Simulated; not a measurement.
# Gd2O2Se, r2SCAN: a self-consistent calculation at fixed positions

Program: an electronic-structure code (development build), plane waves with its own PAW datasets. The cell is a known structure type with other elements put in, at an estimated volume. It was generated, and needn't be a real material.

## Input

Lengths are in Å, energies in eV and positions fractional. Keys for the starting density, mixing and convergence are left out.

```yaml
crystal:
  lattice:
    - [3.868769, 0.0, 0.0]
    - [-1.934385, 3.350453, 0.0]
    - [0.0, 0.0, 6.692715]
  atoms:
    - { symbol: Gd, position: [0.33333, 0.66666, 0.2783] }
    - { symbol: Gd, position: [0.66666, 0.33333, 0.7217] }
    - { symbol: O, position: [0.33333, 0.66666, 0.642] }
    - { symbol: O, position: [0.66666, 0.33333, 0.358] }
    - { symbol: Se, position: [0.0, 0.0, 0.0] }
kpoints:
  mp_grid: { grid: [5, 5, 3], shift: [0.0, 0.0, 0.0] }
magnetization:
  spin_polarized: false
scf:
  occupations: { method: fermi_dirac }
hamiltonian:
  pseudopotentials: { kind: paw }
  xc: r2scan
basis:
  ecutwfc: 500
```

## Result

- Free energy: -25301.6486 eV per cell, -5060.3297 eV per atom (its zero depends on the PAW datasets)
- Energy extrapolated to zero smearing: -25301.4967 eV per cell
- Valence electrons: 64
- k-points at the start of the run: 38 (the crystal's symmetry wasn't imposed)
- Spin: not polarised

Electrons near each atom are the smooth valence density's integral over a sphere (radii in Å: Gd 1.40, O 0.95, Se 1.40). The spheres may overlap, only waves up to 11 Å⁻¹ are summed, and the values aren't ionic charges.

| Atom | Electrons |
|---|---|
| Gd 1 | 15.85 |
| Gd 2 | 15.85 |
| O 3 | 5.71 |
| O 4 | 5.71 |
| Se 5 | 15.29 |

Long-wave Fourier components of the smooth valence density, as its integral over the cell times exp(-iG·r), in electrons:

| h k l | d, Å | Re | Im |
|---|---|---|---|
| 0 0 1 | 6.693 | 1.99 | 0.00 |
| 0 1 0 | 3.350 | -4.63 | 0.00 |
| 1 -1 0 | 3.350 | -4.62 | 0.00 |
| 1 0 0 | 3.350 | -4.64 | 0.00 |
| 0 0 2 | 3.346 | -11.8 | 0.00 |
| 0 1 1 | 2.996 | 27.4 | 0.00 |
| 0 1 -1 | 2.996 | 4.03 | 0.00 |
| 1 -1 1 | 2.996 | 27.4 | 0.00 |
| 1 -1 -1 | 2.996 | 4.04 | 0.00 |
| 1 0 1 | 2.996 | 4.05 | 0.00 |
| 1 0 -1 | 2.996 | 27.4 | 0.00 |
| 0 1 2 | 2.368 | 19.0 | 0.00 |
| 0 1 -2 | 2.368 | 16.3 | 0.00 |
| 1 -1 2 | 2.368 | 19.0 | 0.00 |

This state isn't known to be the ground state.
